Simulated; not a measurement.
# Si2TeBi2, PBE: a self-consistent calculation at fixed positions

Program: an electronic-structure code (development build), plane waves with its own PAW datasets. The cell is a known structure type with other elements put in, at an estimated volume. It was generated, and needn't be a real material.

## Input

Lengths are in Å, energies in eV and positions fractional. Keys for the starting density, mixing and convergence are left out.

```yaml
crystal:
  lattice:
    - [0.0, 4.559106, 0.0]
    - [4.559106, 0.0, 0.0]
    - [2.279553, 2.279553, -5.845148]
  atoms:
    - { symbol: Si, position: [0.378, 0.378, 0.244] }
    - { symbol: Si, position: [0.622, 0.622, 0.756] }
    - { symbol: Te, position: [0.0, 0.0, 0.0] }
    - { symbol: Bi, position: [0.75, 0.25, 0.5] }
    - { symbol: Bi, position: [0.25, 0.75, 0.5] }
kpoints:
  mp_grid: { grid: [4, 4, 3], shift: [0.5, 0.5, 0.0] }
magnetization:
  spin_polarized: false
scf:
  occupations: { method: fermi_dirac }
  lower_state_search: "off"
hamiltonian:
  pseudopotentials: { kind: paw }
  xc: pbe
basis:
  ecutwfc: 420
```

## Result

- Free energy: -33041.1879 eV per cell, -6608.2376 eV per atom (its zero depends on the PAW datasets)
- Energy extrapolated to zero smearing: -33041.1419 eV per cell
- Valence electrons: 54
- k-points at the start of the run: 16
- Spin: not polarised

Electrons near each atom are the smooth valence density's integral over a sphere (radii in Å: Si 1.40, Te 1.40, Bi 1.40). The spheres may overlap, only waves up to 11 Å⁻¹ are summed, and the values aren't ionic charges.

| Atom | Electrons |
|---|---|
| Si 1 | 3.18 |
| Si 2 | 3.18 |
| Te 3 | 13.98 |
| Bi 4 | 12.98 |
| Bi 5 | 12.98 |

Long-wave Fourier components of the smooth valence density, as its integral over the cell times exp(-iG·r), in electrons:

| h k l | d, Å | Re | Im |
|---|---|---|---|
| 0 0 1 | 5.845 | -10.7 | 0.00 |
| 0 1 0 | 4.247 | 8.96 | 0.00 |
| 0 1 1 | 4.247 | 8.96 | 0.00 |
| 1 0 0 | 4.247 | 8.96 | 0.00 |
| 1 0 1 | 4.247 | 8.96 | 0.00 |
| 1 1 1 | 3.224 | -4.48 | 0.00 |
| 1 -1 0 | 3.224 | -4.48 | 0.00 |
| 0 1 2 | 2.962 | 10.6 | 0.00 |
| 0 1 -1 | 2.962 | 10.6 | 0.00 |
| 1 0 2 | 2.962 | 10.6 | 0.00 |
| 1 0 -1 | 2.962 | 10.6 | 0.00 |
| 0 0 2 | 2.923 | 22.6 | 0.00 |
| 1 1 0 | 2.823 | 23.6 | 0.00 |
| 1 1 2 | 2.823 | 23.6 | 0.00 |

This state isn't known to be the ground state.
